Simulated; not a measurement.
# LaS2Rb, a composed functional: a self-consistent calculation at fixed positions

Program: an electronic-structure code (development build), plane waves with its own PAW datasets. The cell matches entry 4030785 of the Crystallography Open Database, at 0.995 times its volume per atom.

## Input

Lengths are in Å, energies in eV and positions fractional. Keys for the starting density, mixing and convergence are left out.

```yaml
crystal:
  lattice:
    - [4.28915, 0.0, 0.0]
    - [-2.144575, 3.714518, 0.0]
    - [-2.144575, 1.238173, 7.631143]
  atoms:
    - { symbol: La, position: [0.5, 0.5, 0.5] }
    - { symbol: S, position: [0.2337, 0.7663, 0.7011] }
    - { symbol: S, position: [0.7663, 0.2337, 0.2989] }
    - { symbol: Rb, position: [0.0, 0.0, 0.0] }
kpoints:
  mp_grid: { grid: [5, 5, 3], shift: [0.5, 0.5, 0.5] }
magnetization:
  spin_polarized: false
scf:
  occupations: { method: cold, width: 0.026 }
  lower_state_search: "off"
hamiltonian:
  pseudopotentials: { kind: paw }
  xc: { exchange: rpw86, correlation: pbe }
basis:
  ecutwfc: 420
```

## Result

- Free energy: -11451.3742 eV per cell, -2862.8436 eV per atom (its zero depends on the PAW datasets)
- Energy extrapolated to zero smearing: -11451.3742 eV per cell
- Valence electrons: 32
- k-points at the start of the run: 24
- Spin: not polarised

Electrons near each atom are the smooth valence density's integral over a sphere (radii in Å: La 1.40, S 1.32, Rb 1.40). The spheres may overlap, only waves up to 11 Å⁻¹ are summed, and the values aren't ionic charges.

| Atom | Electrons |
|---|---|
| La 1 | 8.15 |
| S 2 | 5.37 |
| S 3 | 5.37 |
| Rb 4 | 7.46 |

Long-wave Fourier components of the smooth valence density, as its integral over the cell times exp(-iG·r), in electrons:

| h k l | d, Å | Re | Im |
|---|---|---|---|
| 0 0 1 | 7.631 | -4.64 | 0.00 |
| 0 0 2 | 3.816 | 4.77 | 0.00 |
| 1 0 0 | 3.667 | 0.66 | 0.00 |
| 1 -1 -1 | 3.667 | 0.66 | 0.00 |
| 0 1 0 | 3.667 | 0.66 | 0.00 |
| 1 0 -1 | 3.533 | 3.31 | 0.00 |
| 1 -1 0 | 3.533 | 3.32 | 0.00 |
| 0 1 1 | 3.533 | 3.31 | 0.00 |
| 0 1 -1 | 3.116 | 14.0 | 0.00 |
| 1 0 1 | 3.116 | 14.0 | 0.00 |
| 1 -1 -2 | 3.116 | 14.0 | 0.00 |
| 1 0 -2 | 2.885 | 2.69 | 0.00 |
| 1 -1 1 | 2.885 | 2.69 | 0.00 |
| 0 1 2 | 2.885 | 2.69 | 0.00 |

This state isn't known to be the ground state.
